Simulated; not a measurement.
# In2Na2, PBE: a self-consistent calculation at fixed positions

Program: an electronic-structure code (development build), plane waves with its own PAW datasets. The cell matches entry 1538895 of the Crystallography Open Database, at 1.002 times its volume per atom.

## Input

Lengths are in Å, energies in eV and positions fractional. Keys for the starting density, mixing and convergence are left out.

```yaml
crystal:
  lattice:
    - [0.0, 3.669081, 3.669081]
    - [3.669081, 0.0, 3.669081]
    - [3.669081, 3.669081, 0.0]
  atoms:
    - { symbol: In, position: [0.0, 0.0, 0.0] }
    - { symbol: In, position: [0.25, 0.25, 0.25] }
    - { symbol: Na, position: [0.5, 0.5, 0.5] }
    - { symbol: Na, position: [0.75, 0.75, 0.75] }
kpoints:
  mp_grid: { grid: [4, 4, 4], shift: [0.0, 0.0, 0.0] }
magnetization:
  spin_polarized: false
scf:
  occupations: { method: fermi_dirac }
  lower_state_search: "off"
hamiltonian:
  pseudopotentials: { kind: paw }
  xc: pbe
basis:
  ecutwfc: 420
```

## Result

- Free energy: -14168.8986 eV per cell, -3542.2247 eV per atom (its zero depends on the PAW datasets)
- Energy extrapolated to zero smearing: -14168.8591 eV per cell
- Valence electrons: 44
- k-points at the start of the run: 8
- Spin: not polarised

Electrons near each atom are the smooth valence density's integral over a sphere (radii in Å: In 1.40, Na 1.40). The spheres may overlap, only waves up to 11 Å⁻¹ are summed, and the values aren't ionic charges.

| Atom | Electrons |
|---|---|
| In 1 | 11.44 |
| In 2 | 11.44 |
| Na 3 | 8.30 |
| Na 4 | 8.30 |

Long-wave Fourier components of the smooth valence density, as its integral over the cell times exp(-iG·r), in electrons:

| h k l | d, Å | Re | Im |
|---|---|---|---|
| 0 0 1 | 4.237 | 2.22 | -2.22 |
| 0 1 0 | 4.237 | 2.22 | -2.22 |
| 1 0 0 | 4.237 | 2.22 | -2.22 |
| 1 1 1 | 4.237 | 2.22 | 2.22 |
| 1 2 1 | 2.594 | 25.5 | 0.00 |
| 2 1 1 | 2.594 | 25.5 | 0.00 |
| 0 1 -1 | 2.594 | 25.5 | 0.00 |
| 1 0 -1 | 2.594 | 25.5 | 0.00 |
| 1 1 2 | 2.594 | 25.5 | 0.00 |
| 1 -1 0 | 2.594 | 25.5 | 0.00 |
| 0 1 2 | 2.212 | -0.33 | -0.33 |
| 0 2 1 | 2.212 | -0.33 | -0.33 |
| 1 0 2 | 2.212 | -0.33 | -0.33 |
| 1 1 -1 | 2.212 | -0.33 | 0.33 |

This state isn't known to be the ground state.
